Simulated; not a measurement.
# Rh3Th, PBE: a self-consistent calculation at fixed positions

Program: an electronic-structure code (development build), plane waves with its own PAW datasets. The cell matches entry 1522560 of the Crystallography Open Database, at 1.023 times its volume per atom.

## Input

Lengths are in Å, energies in eV and positions fractional. Keys for the starting density, mixing and convergence are left out.

```yaml
crystal:
  lattice:
    - [4.177983, 0.0, 0.0]
    - [0.0, 4.177983, 0.0]
    - [0.0, 0.0, 4.177983]
  atoms:
    - { symbol: Rh, position: [0.0, 0.5, 0.5] }
    - { symbol: Rh, position: [0.5, 0.0, 0.5] }
    - { symbol: Rh, position: [0.5, 0.5, 0.0] }
    - { symbol: Th, position: [0.0, 0.0, 0.0] }
kpoints:
  mp_grid: { grid: [4, 4, 4], shift: [0.0, 0.0, 0.0] }
magnetization:
  spin_polarized: false
scf:
  occupations: { method: fermi_dirac }
  lower_state_search: "off"
hamiltonian:
  pseudopotentials: { kind: paw }
  xc: pbe
basis:
  ecutwfc: 420
```

## Result

- Free energy: -32445.1650 eV per cell, -8111.2913 eV per atom (its zero depends on the PAW datasets)
- Energy extrapolated to zero smearing: -32445.1047 eV per cell
- Valence electrons: 63
- k-points at the start of the run: 10
- Spin: not polarised

Electrons near each atom are the smooth valence density's integral over a sphere (radii in Å: Rh 1.40, Th 1.40). The spheres may overlap, only waves up to 11 Å⁻¹ are summed, and the values aren't ionic charges.

| Atom | Electrons |
|---|---|
| Rh 1 | 16.23 |
| Rh 2 | 16.23 |
| Rh 3 | 16.23 |
| Th 4 | 8.76 |

Long-wave Fourier components of the smooth valence density, as its integral over the cell times exp(-iG·r), in electrons:

| h k l | d, Å | Re | Im |
|---|---|---|---|
| 0 0 1 | 4.178 | -6.78 | 0.00 |
| 0 1 0 | 4.178 | -6.78 | 0.00 |
| 1 0 0 | 4.178 | -6.78 | 0.00 |
| 0 1 1 | 2.954 | -6.85 | 0.00 |
| 0 1 -1 | 2.954 | -6.85 | 0.00 |
| 1 0 1 | 2.954 | -6.85 | 0.00 |
| 1 0 -1 | 2.954 | -6.85 | 0.00 |
| 1 1 0 | 2.954 | -6.85 | 0.00 |
| 1 -1 0 | 2.954 | -6.85 | 0.00 |
| 1 1 1 | 2.412 | 27.9 | 0.00 |
| 1 1 -1 | 2.412 | 27.9 | 0.00 |
| 1 -1 1 | 2.412 | 27.9 | 0.00 |
| 1 -1 -1 | 2.412 | 27.9 | 0.00 |
| 0 0 2 | 2.089 | 22.6 | 0.00 |

This state isn't known to be the ground state.
